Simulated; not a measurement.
# Fe2Ba3LiO8, PBE +U: a self-consistent calculation at fixed positions

Program: an electronic-structure code (development build), plane waves with its own PAW datasets. The cell is a known structure type with other elements put in, at an estimated volume. It was generated, and needn't be a real material.

## Input

Lengths are in Å, energies in eV and positions fractional. Keys for the starting density, mixing and convergence are left out.

```yaml
crystal:
  lattice:
    - [2.91539044, 5.04960386, 0.0]
    - [-2.91539044, 5.04960386, 0.0]
    - [0.0, 0.0, 7.48733312]
  symmetry: { detect: false, time_reversal: true }
  atoms:
    - { symbol: Fe, position: [0.3333, 0.3334, 0.27344], spin: 4.0 }
    - { symbol: Fe, position: [0.6667, 0.6666, 0.72656], spin: 4.0 }
    - { symbol: Ba, position: [0.3333, 0.3334, 0.8326] }
    - { symbol: Ba, position: [0.6667, 0.6666, 0.1674] }
    - { symbol: Ba, position: [0.0, 0.0, 0.5] }
    - { symbol: Li, position: [0.0, 0.0, 0.0] }
    - { symbol: O, position: [0.3333, 0.3334, 0.4877] }
    - { symbol: O, position: [0.6667, 0.6666, 0.5123] }
    - { symbol: O, position: [0.18136, 0.18134, 0.1972] }
    - { symbol: O, position: [0.6373, 0.18136, 0.1972] }
    - { symbol: O, position: [0.18134, 0.6373, 0.1972] }
    - { symbol: O, position: [0.3627, 0.81866, 0.8028] }
    - { symbol: O, position: [0.81866, 0.81864, 0.8028] }
    - { symbol: O, position: [0.81864, 0.3627, 0.8028] }
kpoints:
  mp_grid: { grid: [4, 4, 3], shift: [0.0, 0.0, 0.5] }
magnetization:
  spin_polarized: true
scf:
  occupations: { method: fermi_dirac }
  lower_state_search: standard
hamiltonian:
  pseudopotentials: { kind: paw }
  xc: pbe
  hubbard:
    projectors: all-electron-ortho-atomic
    sites: [{ species: Fe, l: d, u_eff: 3.68 }]
basis:
  ecutwfc: 420
```

## Result

- Free energy: -31554.0637 eV per cell, -2253.8617 eV per atom (its zero depends on the PAW datasets)
- Energy extrapolated to zero smearing: -31553.9929 eV per cell
- Valence electrons: 113
- k-points at the start of the run: 26
- Spin: collinear
- Total spin moment of the cell: about 1.0 μB

Electrons near each atom are the smooth valence density's integral over a sphere (radii in Å: Fe 1.40, Ba 1.40, Li 1.40, O 0.95). The spheres may overlap, only waves up to 11 Å⁻¹ are summed, and the values aren't ionic charges. The spin moments are the program's own, from other spheres that don't overlap.

| Atom | Electrons | Spin moment, μB |
|---|---|---|
| Fe 1 | 19.44 | 0.28 |
| Fe 2 | 19.44 | 0.28 |
| Ba 3 | 7.36 | 0.00 |
| Ba 4 | 7.36 | 0.00 |
| Ba 5 | 7.32 | 0.00 |
| Li 6 | 2.56 | 0.00 |
| O 7 | 5.75 | 0.04 |
| O 8 | 5.75 | 0.04 |
| O 9 | 5.74 | 0.02 |
| O 10 | 5.74 | 0.03 |
| O 11 | 5.74 | 0.03 |
| O 12 | 5.74 | 0.03 |
| O 13 | 5.74 | 0.02 |
| O 14 | 5.74 | 0.03 |

Long-wave Fourier components of the smooth valence density, as its integral over the cell times exp(-iG·r), in electrons:

| h k l | d, Å | Re | Im |
|---|---|---|---|
| 0 0 1 | 7.487 | -2.00 | 0.00 |
| 0 1 0 | 5.050 | -15.0 | 0.00 |
| 1 0 0 | 5.050 | -14.9 | 0.00 |
| 1 1 0 | 5.050 | -14.9 | 0.00 |
| 0 1 1 | 4.186 | -23.5 | 0.00 |
| 0 1 -1 | 4.186 | 27.1 | 0.00 |
| 1 0 1 | 4.186 | -23.5 | 0.00 |
| 1 0 -1 | 4.186 | 27.1 | 0.00 |
| 1 1 1 | 4.186 | 27.1 | 0.00 |
| 1 1 -1 | 4.186 | -23.5 | 0.00 |
| 0 0 2 | 3.744 | -35.9 | 0.00 |
| 0 1 2 | 3.007 | 18.0 | 0.00 |
| 0 1 -2 | 3.007 | 5.81 | 0.00 |
| 1 0 2 | 3.007 | 18.0 | 0.00 |

This state isn't known to be the ground state.
